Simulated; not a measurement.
# Gd2Mo2C3, r2SCAN: a self-consistent calculation at fixed positions

Program: an electronic-structure code (development build), plane waves with its own PAW datasets. The cell is a slab in vacuum. It was generated, and needn't be a real material.

## Input

Lengths are in Å, energies in eV and positions fractional. Keys for the starting density, mixing and convergence are left out.

```yaml
crystal:
  lattice:
    - [6.843893, 0.0, 0.0]
    - [-2.882486, -5.601733, 0.0]
    - [0.0, 0.0, 19.48780715]
  atoms:
    - { symbol: Gd, position: [0.741249, 0.514838, 0.46519613] }
    - { symbol: Gd, position: [0.988052, 0.157498, 0.55596594] }
    - { symbol: Mo, position: [0.4641, 0.734329, 0.56382984] }
    - { symbol: Mo, position: [0.272882, 0.946528, 0.4596232] }
    - { symbol: C, position: [0.126026, 0.604217, 0.50652926] }
    - { symbol: C, position: [0.607769, 0.078247, 0.50786013] }
    - { symbol: C, position: [0.994531, 0.976056, 0.43617016] }
kpoints:
  mp_grid: { grid: [3, 3, 1], shift: [0.0, 0.0, 0.0] }
magnetization:
  spin_polarized: false
scf:
  occupations: { method: fermi_dirac }
hamiltonian:
  pseudopotentials: { kind: paw }
  xc: r2scan
efield:
  axis: 3
  dipole_correction: true
  amplitude: 0.095
basis:
  ecutwfc: 500
```

## Result

- Free energy: -29354.8041 eV per cell, -4193.5434 eV per atom (its zero depends on the PAW datasets)
- Energy extrapolated to zero smearing: -29354.5816 eV per cell
- Valence electrons: 76
- k-points at the start of the run: 5
- Spin: not polarised

Electrons near each atom are the smooth valence density's integral over a sphere (radii in Å: Gd 1.40, Mo 1.40, C 1.06). The spheres may overlap, only waves up to 11 Å⁻¹ are summed, and the values aren't ionic charges.

| Atom | Electrons |
|---|---|
| Gd 1 | 15.75 |
| Gd 2 | 15.77 |
| Mo 3 | 12.32 |
| Mo 4 | 12.60 |
| C 5 | 3.49 |
| C 6 | 3.48 |
| C 7 | 3.45 |

Long-wave Fourier components of the smooth valence density, as its integral over the cell times exp(-iG·r), in electrons:

| h k l | d, Å | Re | Im |
|---|---|---|---|
| 0 0 1 | 19.488 | -71.5 | 2.91 |
| 0 0 2 | 9.744 | 59.2 | -4.67 |
| 0 0 3 | 6.496 | -42.1 | 4.63 |
| 1 0 0 | 6.085 | 4.57 | 1.79 |
| 1 0 1 | 5.809 | -3.31 | -2.31 |
| 1 0 -1 | 5.809 | -5.28 | -1.59 |
| 0 1 0 | 5.602 | 7.07 | 5.35 |
| 1 -1 0 | 5.588 | -0.87 | 0.30 |
| 0 1 1 | 5.384 | -5.04 | -3.47 |
| 0 1 -1 | 5.384 | -7.46 | -6.28 |
| 1 -1 1 | 5.371 | -13.1 | 1.48 |
| 1 -1 -1 | 5.371 | 15.6 | -0.15 |
| 1 0 2 | 5.162 | 1.62 | 2.60 |
| 1 0 -2 | 5.162 | 5.33 | 2.08 |

This state isn't known to be the ground state.
